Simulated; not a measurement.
# Si2Pt6Na2, PBE: a self-consistent calculation at fixed positions

Program: an electronic-structure code (development build), plane waves with its own PAW datasets. The cell is a known structure type with other elements put in, at an estimated volume. It was generated, and needn't be a real material.

## Input

Lengths are in Å, energies in eV and positions fractional. Keys for the starting density, mixing and convergence are left out.

```yaml
crystal:
  lattice:
    - [2.882667, 4.992923, 0.0]
    - [-2.882667, 4.992923, 0.0]
    - [0.0, 0.0, 5.720642]
  atoms:
    - { symbol: Si, position: [0.3333, 0.3334, 0.5] }
    - { symbol: Si, position: [0.6666, 0.6667, 0.5] }
    - { symbol: Pt, position: [0.5, 0.5, 0.2422] }
    - { symbol: Pt, position: [0.5, 0.0, 0.2422] }
    - { symbol: Pt, position: [0.0, 0.5, 0.2422] }
    - { symbol: Pt, position: [0.0, 0.5, 0.7578] }
    - { symbol: Pt, position: [0.5, 0.0, 0.7578] }
    - { symbol: Pt, position: [0.5, 0.5, 0.7578] }
    - { symbol: Na, position: [0.0, 0.0, 0.0] }
    - { symbol: Na, position: [0.0, 0.0, 0.5] }
kpoints:
  mp_grid: { grid: [4, 4, 3], shift: [0.0, 0.0, 0.5] }
magnetization:
  spin_polarized: false
scf:
  occupations: { method: fermi_dirac }
  lower_state_search: "off"
hamiltonian:
  pseudopotentials: { kind: paw }
  xc: pbe
basis:
  ecutwfc: 420
```

## Result

- Free energy: -79386.8631 eV per cell, -7938.6863 eV per atom (its zero depends on the PAW datasets)
- Energy extrapolated to zero smearing: -79386.8325 eV per cell
- Valence electrons: 134
- k-points at the start of the run: 14
- Spin: not polarised

Electrons near each atom are the smooth valence density's integral over a sphere (radii in Å: Si 1.40, Pt 1.40, Na 1.40). The spheres may overlap, only waves up to 11 Å⁻¹ are summed, and the values aren't ionic charges.

| Atom | Electrons |
|---|---|
| Si 1 | 5.43 |
| Si 2 | 5.43 |
| Pt 3 | 17.26 |
| Pt 4 | 17.26 |
| Pt 5 | 17.26 |
| Pt 6 | 17.26 |
| Pt 7 | 17.26 |
| Pt 8 | 17.26 |
| Na 9 | 8.35 |
| Na 10 | 8.33 |

Long-wave Fourier components of the smooth valence density, as its integral over the cell times exp(-iG·r), in electrons:

| h k l | d, Å | Re | Im |
|---|---|---|---|
| 0 0 1 | 5.721 | -1.11 | 0.00 |
| 0 1 0 | 4.993 | -16.5 | 0.00 |
| 1 0 0 | 4.993 | -16.5 | 0.00 |
| 1 1 0 | 4.993 | -16.5 | 0.00 |
| 0 1 1 | 3.762 | 0.61 | 0.00 |
| 0 1 -1 | 3.762 | 0.61 | 0.00 |
| 1 0 1 | 3.762 | 0.61 | 0.00 |
| 1 0 -1 | 3.762 | 0.61 | 0.00 |
| 1 1 1 | 3.762 | 0.61 | 0.00 |
| 1 1 -1 | 3.762 | 0.61 | 0.00 |
| 1 -1 0 | 2.883 | -6.09 | 0.00 |
| 1 2 0 | 2.883 | -6.09 | 0.00 |
| 2 1 0 | 2.883 | -6.09 | 0.00 |
| 0 0 2 | 2.860 | -46.8 | 0.00 |

This state isn't known to be the ground state.
